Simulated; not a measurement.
# Eu2Bi2S8Cd2, a composed functional: a self-consistent calculation at fixed positions

Program: an electronic-structure code (development build), plane waves with its own PAW datasets. The cell is a known structure type with other elements put in, then strained and with its atoms displaced. It was generated, and needn't be a real material.

## Input

Lengths are in Å, energies in eV and positions fractional. Keys for the starting density, mixing and convergence are left out.

```yaml
crystal:
  lattice:
    - [-10.861636, -0.005444, 0.019551]
    - [-0.008758, -5.363855, 3.369949]
    - [-0.003377, 5.368011, 3.376567]
  atoms:
    - { symbol: Eu, position: [0.491556, 0.621405, 0.649135] }
    - { symbol: Eu, position: [0.011037, 0.640221, 0.628717] }
    - { symbol: Bi, position: [0.242797, 0.938363, 0.3735] }
    - { symbol: Bi, position: [0.753939, 0.360951, 0.943182] }
    - { symbol: S, position: [0.242521, 0.32868, 0.440549] }
    - { symbol: S, position: [0.74286, 0.440282, 0.330916] }
    - { symbol: S, position: [0.429149, 0.723967, 0.173481] }
    - { symbol: S, position: [0.575889, 0.169564, 0.700388] }
    - { symbol: S, position: [0.080189, 0.694204, 0.169193] }
    - { symbol: S, position: [0.921073, 0.157592, 0.714249] }
    - { symbol: S, position: [0.75498, 0.761878, 0.931579] }
    - { symbol: S, position: [0.253248, 0.918939, 0.759293] }
    - { symbol: Cd, position: [0.251058, 0.374008, 0.05185] }
    - { symbol: Cd, position: [0.74249, 0.037131, 0.370659] }
kpoints:
  mp_grid: { grid: [2, 3, 3], shift: [0.5, 0.0, 0.5] }
magnetization:
  spin_polarized: false
scf:
  occupations: { method: fermi_dirac, width: 0.0797 }
  lower_state_search: standard
hamiltonian:
  pseudopotentials: { kind: paw }
  xc: { exchange: r2scan, correlation: pbesol }
basis:
  ecutwfc: 500
```

## Result

- Free energy: -66252.2161 eV per cell, -4732.3011 eV per atom (its zero depends on the PAW datasets)
- Energy extrapolated to zero smearing: -66252.0749 eV per cell
- Valence electrons: 152
- k-points at the start of the run: 9
- Spin: not polarised

Electrons near each atom are the smooth valence density's integral over a sphere (radii in Å: Eu 1.40, Bi 1.40, S 1.32, Cd 1.40). The spheres may overlap, only waves up to 11 Å⁻¹ are summed, and the values aren't ionic charges.

| Atom | Electrons |
|---|---|
| Eu 1 | 14.52 |
| Eu 2 | 14.53 |
| Bi 3 | 13.09 |
| Bi 4 | 13.08 |
| S 5 | 5.51 |
| S 6 | 5.48 |
| S 7 | 5.34 |
| S 8 | 5.37 |
| S 9 | 5.45 |
| S 10 | 5.42 |
| S 11 | 5.32 |
| S 12 | 5.37 |
| Cd 13 | 18.59 |
| Cd 14 | 18.60 |

Long-wave Fourier components of the smooth valence density, as its integral over the cell times exp(-iG·r), in electrons:

| h k l | d, Å | Re | Im |
|---|---|---|---|
| 1 0 0 | 10.862 | -0.22 | -1.83 |
| 0 0 1 | 5.715 | -10.5 | 0.16 |
| 0 1 0 | 5.708 | -10.3 | 1.35 |
| 2 0 0 | 5.431 | -39.3 | -2.93 |
| 0 1 -1 | 5.366 | -16.7 | -0.48 |
| 1 0 1 | 5.063 | -7.45 | -5.61 |
| 1 1 0 | 5.061 | 9.48 | 10.3 |
| 1 0 -1 | 5.052 | 6.35 | -4.72 |
| 1 -1 0 | 5.046 | -8.85 | 8.02 |
| 1 1 -1 | 4.813 | -19.3 | -6.86 |
| 1 -1 1 | 4.809 | 19.6 | 2.18 |
| 2 1 0 | 3.942 | -19.6 | 34.1 |
| 2 0 1 | 3.942 | -21.2 | 40.5 |
| 2 0 -1 | 3.932 | -15.9 | -33.5 |

This state isn't known to be the ground state.
